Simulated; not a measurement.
# Si2Tb2, r2SCAN: a self-consistent calculation at fixed positions

Program: an electronic-structure code (development build), plane waves with its own PAW datasets. The cell is a known structure type with other elements put in, at an estimated volume. It was generated, and needn't be a real material.

## Input

Lengths are in Å, energies in eV and positions fractional. Keys for the starting density, mixing and convergence are left out.

```yaml
crystal:
  lattice:
    - [4.273395, 5.323786, 0.0]
    - [4.273395, -5.323786, 0.0]
    - [0.0, 0.0, -7.822902]
  atoms:
    - { symbol: Si, position: [0.41, 0.59, 0.75] }
    - { symbol: Si, position: [0.59, 0.41, 0.25] }
    - { symbol: Tb, position: [0.1418, 0.8582, 0.75] }
    - { symbol: Tb, position: [0.8582, 0.1418, 0.25] }
kpoints:
  mp_grid: { grid: [3, 3, 3], shift: [0.0, 0.0, 0.5] }
magnetization:
  spin_polarized: false
scf:
  occupations: { method: fermi_dirac }
  lower_state_search: standard
hamiltonian:
  pseudopotentials: { kind: paw }
  xc: r2scan
basis:
  ecutwfc: 500
```

## Result

- Free energy: -21171.3780 eV per cell, -5292.8445 eV per atom (its zero depends on the PAW datasets)
- Energy extrapolated to zero smearing: -21171.0845 eV per cell
- Valence electrons: 46
- k-points at the start of the run: 8
- Spin: not polarised

Electrons near each atom are the smooth valence density's integral over a sphere (radii in Å: Si 1.40, Tb 1.40). The spheres may overlap, only waves up to 11 Å⁻¹ are summed, and the values aren't ionic charges.

| Atom | Electrons |
|---|---|
| Si 1 | 2.71 |
| Si 2 | 2.71 |
| Tb 3 | 16.69 |
| Tb 4 | 16.69 |

Long-wave Fourier components of the smooth valence density, as its integral over the cell times exp(-iG·r), in electrons:

| h k l | d, Å | Re | Im |
|---|---|---|---|
| 0 1 0 | 6.665 | 15.2 | 0.00 |
| 1 0 0 | 6.665 | 15.2 | 0.00 |
| 1 -1 0 | 5.324 | -4.31 | 0.00 |
| 0 1 1 | 5.073 | -26.5 | 0.00 |
| 0 1 -1 | 5.073 | 26.5 | 0.00 |
| 1 0 1 | 5.073 | 26.5 | 0.00 |
| 1 0 -1 | 5.073 | -26.5 | 0.00 |
| 1 -1 1 | 4.401 | 23.9 | 0.00 |
| 1 -1 -1 | 4.401 | -23.9 | 0.00 |
| 1 1 0 | 4.273 | 32.7 | 0.00 |
| 0 0 2 | 3.912 | -31.4 | 0.00 |
| 0 1 2 | 3.373 | -13.7 | 0.00 |
| 0 1 -2 | 3.373 | -13.7 | 0.00 |
| 1 0 2 | 3.373 | -13.7 | 0.00 |

This state isn't known to be the ground state.
